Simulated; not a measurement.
# Sb4O8, r2SCAN with spin-orbit coupling: a self-consistent calculation at fixed positions

Program: an electronic-structure code (development build), plane waves with its own PAW datasets. The cell matches entry 9012517 of the Crystallography Open Database, at 0.983 times its volume per atom.

## Input

Lengths are in Å, energies in eV and positions fractional. Keys for the starting density, mixing and convergence are left out.

```yaml
crystal:
  lattice:
    - [0.0, 4.808006, 0.0]
    - [5.994594, -2.404003, 0.0]
    - [1.345888, 0.0, -5.181781]
  atoms:
    - { symbol: Sb, position: [0.5, 0.5, 0.0] }
    - { symbol: Sb, position: [0.0, 0.5, 0.5] }
    - { symbol: Sb, position: [0.2865, 0.0, 0.75] }
    - { symbol: Sb, position: [0.7135, 0.0, 0.25] }
    - { symbol: O, position: [0.2424, 0.3816, 0.3251] }
    - { symbol: O, position: [0.8608, 0.6184, 0.1749] }
    - { symbol: O, position: [0.7576, 0.6184, 0.6749] }
    - { symbol: O, position: [0.1392, 0.3816, 0.8251] }
    - { symbol: O, position: [0.5078, 0.1892, 0.0363] }
    - { symbol: O, position: [0.3186, 0.8108, 0.4637] }
    - { symbol: O, position: [0.4922, 0.8108, 0.9637] }
    - { symbol: O, position: [0.6814, 0.1892, 0.5363] }
kpoints:
  mp_grid: { grid: [4, 3, 4], shift: [0.5, 0.0, 0.5] }
magnetization:
  noncollinear: true
  spin_orbit: true
scf:
  occupations: { method: fermi_dirac, width: 0.0124 }
hamiltonian:
  pseudopotentials: { kind: paw_fr }
  xc: r2scan
basis:
  ecutwfc: 500
```

## Result

- Free energy: -30498.6453 eV per cell, -2541.5538 eV per atom (its zero depends on the PAW datasets)
- Energy extrapolated to zero smearing: -30498.6453 eV per cell
- Valence electrons: 108
- k-points at the start of the run: 24
- Spin: spinor wavefunctions, with every site's spin moment under 0.01 μB

Electrons near each atom are the smooth valence density's integral over a sphere (radii in Å: Sb 1.40, O 0.95). The spheres may overlap, only waves up to 11 Å⁻¹ are summed, and the values aren't ionic charges.

| Atom | Electrons |
|---|---|
| Sb 1 | 14.01 |
| Sb 2 | 14.01 |
| Sb 3 | 13.18 |
| Sb 4 | 13.18 |
| O 5 | 5.83 |
| O 6 | 5.83 |
| O 7 | 5.83 |
| O 8 | 5.83 |
| O 9 | 5.85 |
| O 10 | 5.85 |
| O 11 | 5.85 |
| O 12 | 5.85 |

Long-wave Fourier components of the smooth valence density, as its integral over the cell times exp(-iG·r), in electrons:

| h k l | d, Å | Re | Im |
|---|---|---|---|
| 0 1 0 | 5.802 | -8.06 | 0.00 |
| 1 0 0 | 4.442 | -12.5 | 0.00 |
| 1 -1 0 | 4.442 | -12.5 | 0.00 |
| 1 0 1 | 3.545 | -7.09 | 0.00 |
| 1 -1 -1 | 3.545 | 7.09 | 0.00 |
| 1 0 -1 | 3.223 | -35.1 | 0.00 |
| 1 -1 1 | 3.223 | 35.1 | 0.00 |
| 1 1 0 | 3.014 | -16.0 | 0.00 |
| 1 -2 0 | 3.014 | -16.0 | 0.00 |
| 0 2 0 | 2.901 | 22.8 | 0.00 |
| 1 1 1 | 2.860 | 28.3 | 0.00 |
| 1 -2 -1 | 2.860 | -28.3 | 0.00 |
| 0 1 2 | 2.624 | -16.5 | 0.00 |
| 0 0 2 | 2.591 | 4.81 | 0.00 |

This state isn't known to be the ground state.
